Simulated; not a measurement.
# F6Cs2Cu, r2SCAN: a self-consistent calculation at fixed positions

Program: an electronic-structure code (development build), plane waves with its own PAW datasets. The cell is strained, with displaced atoms. It was generated, and needn't be a real material.

## Input

Lengths are in Å, energies in eV and positions fractional. Keys for the starting density, mixing and convergence are left out.

```yaml
crystal:
  lattice:
    - [-2.952664, 3.30144, 4.475845]
    - [3.045989, -3.089926, 4.392215]
    - [2.938287, 3.075549, -4.326179]
  atoms:
    - { symbol: F, position: [0.201725, 0.193758, 0.995553] }
    - { symbol: F, position: [0.794278, 0.797963, 0.994656] }
    - { symbol: F, position: [0.179647, 0.197067, 0.383097] }
    - { symbol: F, position: [0.208592, 0.8162, 0.017391] }
    - { symbol: F, position: [0.792147, 0.790867, 0.585867] }
    - { symbol: F, position: [0.797122, 0.200584, 0.997264] }
    - { symbol: Cs, position: [0.747084, 0.232555, 0.4853] }
    - { symbol: Cs, position: [0.254465, 0.758911, 0.512625] }
    - { symbol: Cu, position: [0.99081, 0.991532, 0.996505] }
kpoints:
  mp_grid: { grid: [4, 4, 4], shift: [0.5, 0.0, 0.0] }
magnetization:
  spin_polarized: false
scf:
  occupations: { method: fermi_dirac }
  lower_state_search: "off"
hamiltonian:
  pseudopotentials: { kind: paw }
  xc: r2scan
basis:
  ecutwfc: 500
```

## Result

- Free energy: -22863.3736 eV per cell, -2540.3748 eV per atom (its zero depends on the PAW datasets)
- Energy extrapolated to zero smearing: -22863.2677 eV per cell
- Valence electrons: 79
- k-points at the start of the run: 32
- Spin: not polarised

Electrons near each atom are the smooth valence density's integral over a sphere (radii in Å: F 0.96, Cs 1.40, Cu 1.40). The spheres may overlap, only waves up to 11 Å⁻¹ are summed, and the values aren't ionic charges.

| Atom | Electrons |
|---|---|
| F 1 | 6.70 |
| F 2 | 6.76 |
| F 3 | 6.77 |
| F 4 | 6.74 |
| F 5 | 6.71 |
| F 6 | 6.72 |
| Cs 7 | 6.70 |
| Cs 8 | 6.71 |
| Cu 9 | 21.65 |

Long-wave Fourier components of the smooth valence density, as its integral over the cell times exp(-iG·r), in electrons:

| h k l | d, Å | Re | Im |
|---|---|---|---|
| 1 0 0 | 5.293 | 28.4 | 1.36 |
| 0 1 -1 | 5.060 | 29.1 | 0.16 |
| 0 1 0 | 5.009 | 30.1 | 0.91 |
| 1 0 -1 | 4.909 | 27.5 | 0.58 |
| 1 1 -1 | 4.429 | 20.6 | 1.25 |
| 1 -1 0 | 4.373 | 20.9 | 0.51 |
| 0 0 1 | 4.350 | 20.9 | -0.89 |
| 1 -1 1 | 3.186 | 14.5 | -0.76 |
| 1 1 0 | 3.181 | 14.1 | -0.53 |
| 2 0 -1 | 3.138 | 13.5 | 2.09 |
| 0 2 -1 | 3.087 | 14.1 | 1.60 |
| 1 1 -2 | 3.031 | 13.4 | 2.06 |
| 1 -1 -1 | 2.992 | 13.5 | -1.19 |
| 2 1 -1 | 2.729 | 11.7 | 2.14 |

This state isn't known to be the ground state.
